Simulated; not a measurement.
# RbH, r2SCAN: a self-consistent calculation at fixed positions

Program: an electronic-structure code (development build), plane waves with its own PAW datasets. The cell is a known structure type with other elements put in, at an estimated volume. It was generated, and needn't be a real material.

## Input

Lengths are in Å, energies in eV and positions fractional. Keys for the starting density, mixing and convergence are left out.

```yaml
crystal:
  lattice:
    - [0.0, 3.092461, 3.092461]
    - [3.092461, 0.0, 3.092461]
    - [3.092461, 3.092461, 0.0]
  atoms:
    - { symbol: Rb, position: [0.0, 0.0, 0.0] }
    - { symbol: H, position: [0.5, 0.5, 0.5] }
kpoints:
  mp_grid: { grid: [5, 5, 5], shift: [0.0, 0.0, 0.0] }
magnetization:
  spin_polarized: false
scf:
  occupations: { method: tetrahedron }
  lower_state_search: "off"
hamiltonian:
  pseudopotentials: { kind: paw }
  xc: r2scan
basis:
  ecutwfc: 500
```

## Result

- Free energy: -3294.4409 eV per cell, -1647.2204 eV per atom (its zero depends on the PAW datasets)
- Valence electrons: 10
- k-points at the start of the run: 10
- Spin: not polarised

Electrons near each atom are the smooth valence density's integral over a sphere (radii in Å: Rb 1.40, H 0.66). The spheres may overlap, only waves up to 11 Å⁻¹ are summed, and the values aren't ionic charges.

| Atom | Electrons |
|---|---|
| Rb 1 | 7.45 |
| H 2 | 0.59 |

Long-wave Fourier components of the smooth valence density, as its integral over the cell times exp(-iG·r), in electrons:

| h k l | d, Å | Re | Im |
|---|---|---|---|
| 0 0 1 | 3.571 | 4.08 | 0.00 |
| 0 1 0 | 3.571 | 4.08 | 0.00 |
| 1 0 0 | 3.571 | 4.08 | 0.00 |
| 1 1 1 | 3.571 | 4.08 | 0.00 |
| 0 1 1 | 3.092 | 5.24 | 0.00 |
| 1 0 1 | 3.092 | 5.24 | 0.00 |
| 1 1 0 | 3.092 | 5.24 | 0.00 |
| 1 2 1 | 2.187 | 2.87 | 0.00 |
| 2 1 1 | 2.187 | 2.87 | 0.00 |
| 0 1 -1 | 2.187 | 2.87 | 0.00 |
| 1 0 -1 | 2.187 | 2.87 | 0.00 |
| 1 1 2 | 2.187 | 2.87 | 0.00 |
| 1 -1 0 | 2.187 | 2.87 | 0.00 |
| 0 1 2 | 1.865 | 1.09 | 0.00 |

This state isn't known to be the ground state.
